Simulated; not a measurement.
# In4Cd2F8, PBE: a self-consistent calculation at fixed positions

Program: an electronic-structure code (development build), plane waves with its own PAW datasets. The cell is a slab in vacuum. It was generated, and needn't be a real material.

## Input

Lengths are in Å, energies in eV and positions fractional. Keys for the starting density, mixing and convergence are left out.

```yaml
crystal:
  lattice:
    - [6.362038, 0.0, 0.0]
    - [0.068605, -7.367292, 0.0]
    - [0.0, 0.0, 18.746383]
  atoms:
    - { symbol: In, position: [0.059695, 0.444468, 0.021759] }
    - { symbol: In, position: [0.380496, 0.95592, 0.179825] }
    - { symbol: In, position: [0.529988, 0.18998, 0.022786] }
    - { symbol: In, position: [0.886389, 0.681113, 0.183663] }
    - { symbol: Cd, position: [0.030291, 0.926738, 0.01349] }
    - { symbol: Cd, position: [0.382173, 0.432197, 0.182802] }
    - { symbol: F, position: [0.052484, 0.940427, 0.137343] }
    - { symbol: F, position: [0.37438, 0.42561, 0.297622] }
    - { symbol: F, position: [0.529773, 0.695759, 0.138517] }
    - { symbol: F, position: [0.870899, 0.185944, 0.300828] }
    - { symbol: F, position: [0.053893, 0.446147, 0.13486] }
    - { symbol: F, position: [0.368654, 0.933196, 0.2897] }
    - { symbol: F, position: [0.537109, 0.19074, 0.139486] }
    - { symbol: F, position: [0.887739, 0.692043, 0.303245] }
kpoints:
  mp_grid: { grid: [3, 3, 1], shift: [0.0, 0.5, 0.0] }
magnetization:
  spin_polarized: false
scf:
  occupations: { method: fermi_dirac }
  lower_state_search: "off"
hamiltonian:
  pseudopotentials: { kind: paw }
  xc: pbe
basis:
  ecutwfc: 420
```

## Result

- Free energy: -45359.8722 eV per cell, -3239.9909 eV per atom (its zero depends on the PAW datasets)
- Energy extrapolated to zero smearing: -45359.6925 eV per cell
- Valence electrons: 148
- k-points at the start of the run: 5
- Spin: not polarised

Electrons near each atom are the smooth valence density's integral over a sphere (radii in Å: In 1.40, Cd 1.40, F 0.96). The spheres may overlap, only waves up to 11 Å⁻¹ are summed, and the values aren't ionic charges.

| Atom | Electrons |
|---|---|
| In 1 | 11.32 |
| In 2 | 11.33 |
| In 3 | 11.29 |
| In 4 | 11.20 |
| Cd 5 | 18.57 |
| Cd 6 | 18.59 |
| F 7 | 6.65 |
| F 8 | 6.54 |
| F 9 | 6.64 |
| F 10 | 6.39 |
| F 11 | 6.70 |
| F 12 | 6.56 |
| F 13 | 6.71 |
| F 14 | 6.51 |

Long-wave Fourier components of the smooth valence density, as its integral over the cell times exp(-iG·r), in electrons:

| h k l | d, Å | Re | Im |
|---|---|---|---|
| 0 0 1 | 18.746 | 72.8 | -94.3 |
| 0 0 2 | 9.373 | -13.3 | -53.1 |
| 0 1 0 | 7.367 | -0.03 | -0.44 |
| 0 1 1 | 6.857 | 10.0 | 4.97 |
| 0 1 -1 | 6.857 | 2.10 | -11.9 |
| 1 0 0 | 6.362 | 4.35 | -19.8 |
| 0 0 3 | 6.249 | -1.63 | 0.41 |
| 1 0 1 | 6.024 | -2.48 | -1.50 |
| 1 0 -1 | 6.024 | 24.1 | -22.2 |
| 0 1 2 | 5.792 | 17.9 | -3.16 |
| 0 1 -2 | 5.792 | 13.7 | -14.7 |
| 1 0 2 | 5.264 | 12.7 | 11.8 |
| 1 0 -2 | 5.264 | 37.0 | -4.76 |
| 1 1 0 | 4.837 | -3.00 | 26.7 |

This state isn't known to be the ground state.
